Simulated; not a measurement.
# S2O8Co2, r2SCAN +U: a self-consistent calculation at fixed positions

Program: an electronic-structure code (development build), plane waves with its own PAW datasets. The cell is a crystal's, with a point defect. It was generated, and needn't be a real material.

## Input

Lengths are in Å, energies in eV and positions fractional. Keys for the starting density, mixing and convergence are left out.

```yaml
crystal:
  lattice:
    - [8.640742, 0.031622, -0.008549]
    - [0.024437, 6.606442, 0.016122]
    - [-0.532348, 0.009427, 4.699395]
  atoms:
    - { symbol: S, position: [0.304732, 0.24503, 0.982984] }
    - { symbol: O, position: [0.67303, 0.750367, 0.011793] }
    - { symbol: S, position: [0.383439, 0.223478, 0.698166] }
    - { symbol: O, position: [0.628446, 0.751836, 0.263679] }
    - { symbol: Co, position: [0.995126, 0.987242, 0.953768] }
    - { symbol: Co, position: [0.003096, 0.49971, 0.984382] }
    - { symbol: O, position: [0.147698, 0.242211, 0.945196] }
    - { symbol: O, position: [0.851273, 0.760878, 0.086346] }
    - { symbol: O, position: [0.38365, 0.060013, 0.096431] }
    - { symbol: O, position: [0.599246, 0.567003, 0.8685] }
    - { symbol: O, position: [0.635032, 0.918012, 0.845761] }
    - { symbol: O, position: [0.396839, 0.430984, 0.101432] }
kpoints:
  mp_grid: { grid: [2, 3, 4], shift: [0.0, 0.0, 0.0] }
magnetization:
  spin_polarized: false
scf:
  occupations: { method: fermi_dirac }
  lower_state_search: "off"
hamiltonian:
  pseudopotentials: { kind: paw }
  xc: r2scan
  hubbard:
    projectors: all-electron-ortho-atomic
    sites: [{ species: Co, l: d, u_eff: 1.07 }]
basis:
  ecutwfc: 500
```

## Result

- Free energy: -16583.6149 eV per cell, -1381.9679 eV per atom (its zero depends on the PAW datasets)
- Energy extrapolated to zero smearing: -16583.3504 eV per cell
- Valence electrons: 94
- k-points at the start of the run: 14
- Spin: not polarised

Electrons near each atom are the smooth valence density's integral over a sphere (radii in Å: S 1.32, O 0.95, Co 1.39). The spheres may overlap, only waves up to 11 Å⁻¹ are summed, and the values aren't ionic charges.

| Atom | Electrons |
|---|---|
| S 1 | 10.59 |
| O 2 | 6.17 |
| S 3 | 6.14 |
| O 4 | 5.80 |
| Co 5 | 15.90 |
| Co 6 | 15.85 |
| O 7 | 6.18 |
| O 8 | 5.55 |
| O 9 | 5.87 |
| O 10 | 5.42 |
| O 11 | 5.66 |
| O 12 | 5.74 |

Eigenvalues of the Hubbard occupation matrices (for one spin):

- Co 5 3d: 0.34 0.62 0.97 0.99 0.99
- Co 6 3d: 0.35 0.60 0.98 0.99 0.99

Long-wave Fourier components of the smooth valence density, as the integral over the cell of the density times exp(-iG·r), in electrons:

| h k l | d, Å | Re | Im |
|---|---|---|---|
| 1 0 0 | 8.585 | 8.96 | 1.28 |
| 0 1 0 | 6.606 | 1.54 | 3.32 |
| 1 1 0 | 5.255 | -29.4 | 0.11 |
| 1 -1 0 | 5.216 | 30.9 | 0.97 |
| 0 0 1 | 4.699 | 60.4 | 5.47 |
| 1 0 -1 | 4.334 | 19.0 | -4.76 |
| 2 0 0 | 4.292 | 23.1 | -2.22 |
| 1 0 1 | 3.938 | 20.7 | 4.54 |
| 0 1 1 | 3.838 | 6.57 | 5.26 |
| 0 1 -1 | 3.820 | -7.64 | -1.39 |
| 1 -1 -1 | 3.625 | 17.9 | -0.60 |
| 1 1 -1 | 3.623 | -15.8 | -3.01 |
| 2 1 0 | 3.612 | 9.08 | 2.29 |
| 2 -1 0 | 3.587 | -14.8 | 2.15 |

This state isn't known to be the ground state. Spin polarisation was switched off, and a magnetic state may lie much lower.
